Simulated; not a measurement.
# EuNb2O6, PBE: a self-consistent calculation at fixed positions

Program: an electronic-structure code (development build), plane waves with its own PAW datasets. The cell is a crystal's, with a point defect. It was generated, and needn't be a real material.

## Input

Lengths are in Å, energies in eV and positions fractional. Keys for the starting density, mixing and convergence are left out.

```yaml
crystal:
  lattice:
    - [-0.00064, 5.695578, -0.001918]
    - [5.696655, -0.00064, -0.00359]
    - [2.850549, 2.848827, -4.038067]
  atoms:
    - { symbol: Eu, position: [0.740135, 0.258659, 0.54051] }
    - { symbol: Nb, position: [0.028786, 0.023792, 0.92287] }
    - { symbol: Nb, position: [0.509787, 0.480498, 0.983925] }
    - { symbol: O, position: [0.74074, 0.229801, 0.994446] }
    - { symbol: O, position: [0.250753, 0.295762, 0.955067] }
    - { symbol: O, position: [0.238724, 0.80322, 0.95325] }
    - { symbol: O, position: [0.77088, 0.763415, 0.963826] }
    - { symbol: O, position: [0.223373, 0.256586, 0.475979] }
    - { symbol: O, position: [0.759175, 0.75156, 0.518335] }
kpoints:
  mp_grid: { grid: [4, 4, 5], shift: [0.0, 0.0, 0.5] }
magnetization:
  spin_polarized: false
scf:
  occupations: { method: fermi_dirac }
  lower_state_search: "off"
hamiltonian:
  pseudopotentials: { kind: paw }
  xc: pbe
basis:
  ecutwfc: 420
```

## Result

- Free energy: -21277.8809 eV per cell, -2364.2090 eV per atom (its zero depends on the PAW datasets)
- Energy extrapolated to zero smearing: -21277.4836 eV per cell
- Valence electrons: 79
- k-points at the start of the run: 42
- Spin: not polarised

Electrons near each atom are the smooth valence density's integral over a sphere (radii in Å: Eu 1.40, Nb 1.40, O 0.95). The spheres may overlap, only waves up to 11 Å⁻¹ are summed, and the values aren't ionic charges.

| Atom | Electrons |
|---|---|
| Eu 1 | 14.66 |
| Nb 2 | 12.65 |
| Nb 3 | 12.01 |
| O 4 | 5.77 |
| O 5 | 5.72 |
| O 6 | 5.81 |
| O 7 | 5.73 |
| O 8 | 5.86 |
| O 9 | 5.68 |

Long-wave Fourier components of the smooth valence density, as its integral over the cell times exp(-iG·r), in electrons:

| h k l | d, Å | Re | Im |
|---|---|---|---|
| 0 1 1 | 4.657 | 2.70 | 13.1 |
| 1 0 1 | 4.655 | -3.15 | -9.77 |
| 1 0 0 | 4.652 | 1.04 | 11.7 |
| 0 1 0 | 4.651 | 0.51 | -15.2 |
| 0 0 1 | 4.035 | 14.4 | 12.1 |
| 1 -1 0 | 4.028 | 15.6 | -2.93 |
| 1 1 1 | 4.027 | 15.2 | 7.45 |
| 1 1 2 | 2.853 | 10.9 | 0.77 |
| 1 -1 -1 | 2.852 | 11.3 | -3.38 |
| 1 -1 1 | 2.850 | 13.0 | 0.54 |
| 1 1 0 | 2.849 | 12.9 | -0.04 |
| 0 2 1 | 2.848 | 12.6 | 1.16 |
| 2 0 1 | 2.848 | 12.9 | -3.06 |
| 0 1 2 | 2.434 | -4.14 | -4.63 |

This state isn't known to be the ground state.
